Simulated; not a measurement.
# In4Au2Ca2, HSE06: a self-consistent calculation at fixed positions

Program: an electronic-structure code (development build), plane waves with its own PAW datasets. The cell is strained, with displaced atoms. It was generated, and needn't be a real material.

## Input

Lengths are in Å, energies in eV and positions fractional. Keys for the starting density, mixing and convergence are left out.

```yaml
crystal:
  lattice:
    - [4.475569, -0.066378, 0.060736]
    - [2.315951, -5.418856, -0.124369]
    - [-0.101107, -0.218743, -7.811727]
  atoms:
    - { symbol: In, position: [0.39635, 0.279213, 0.975216] }
    - { symbol: In, position: [0.611841, 0.714338, 0.472968] }
    - { symbol: In, position: [0.669894, 0.75585, 0.070904] }
    - { symbol: In, position: [0.378491, 0.256714, 0.569406] }
    - { symbol: Au, position: [0.804851, 0.447687, 0.717467] }
    - { symbol: Au, position: [0.242721, 0.600268, 0.293308] }
    - { symbol: Ca, position: [0.081933, 0.882421, 0.731962] }
    - { symbol: Ca, position: [0.874245, 0.205117, 0.239278] }
kpoints:
  mp_grid: { grid: [3, 2, 1], shift: [0, 0, 0] }
magnetization:
  spin_polarized: false
scf:
  occupations: { method: gaussian, width: 0.138 }
hamiltonian:
  pseudopotentials: { kind: paw }
  xc: hse06
basis:
  ecutwfc: 420
```

## Result

The hybrid ran on the mesh above. Its free energy and density were then corrected to a 5×4×3 mesh, by adding the change that a PBE run showed between the two meshes.

- Free energy: -52349.1852 eV per cell, -6543.6481 eV per atom (its zero depends on the PAW datasets)
- Valence electrons: 110
- k-points at the start of the run: 4
- Spin: not polarised

Electrons near each atom are the smooth valence density's integral over a sphere (radii in Å: In 1.40, Au 1.40, Ca 1.40). The spheres may overlap, only waves up to 11 Å⁻¹ are summed, and the values aren't ionic charges.

| Atom | Electrons |
|---|---|
| In 1 | 11.48 |
| In 2 | 11.88 |
| In 3 | 11.45 |
| In 4 | 11.58 |
| Au 5 | 18.10 |
| Au 6 | 18.04 |
| Ca 7 | 8.42 |
| Ca 8 | 8.47 |

Long-wave Fourier components of the smooth valence density, as its integral over the cell times exp(-iG·r), in electrons:

| h k l | d, Å | Re | Im |
|---|---|---|---|
| 0 0 1 | 7.800 | -8.73 | -0.03 |
| 0 1 0 | 5.377 | -24.8 | 1.93 |
| 0 1 1 | 4.551 | 20.1 | -2.87 |
| 0 1 -1 | 4.313 | -6.21 | -4.46 |
| 1 1 0 | 4.175 | -2.71 | -1.30 |
| 1 0 0 | 4.086 | -9.70 | 2.82 |
| 0 0 2 | 3.900 | -9.27 | -9.07 |
| 1 0 -1 | 3.692 | 10.6 | -0.80 |
| 1 1 -1 | 3.687 | -16.9 | 11.2 |
| 1 1 1 | 3.675 | 8.82 | -0.64 |
| 1 0 1 | 3.551 | -9.92 | 7.41 |
| 0 1 2 | 3.247 | 5.14 | -3.86 |
| 0 1 -2 | 3.075 | 15.2 | 1.57 |
| 1 0 -2 | 2.890 | -39.6 | -0.58 |

This state isn't known to be the ground state.
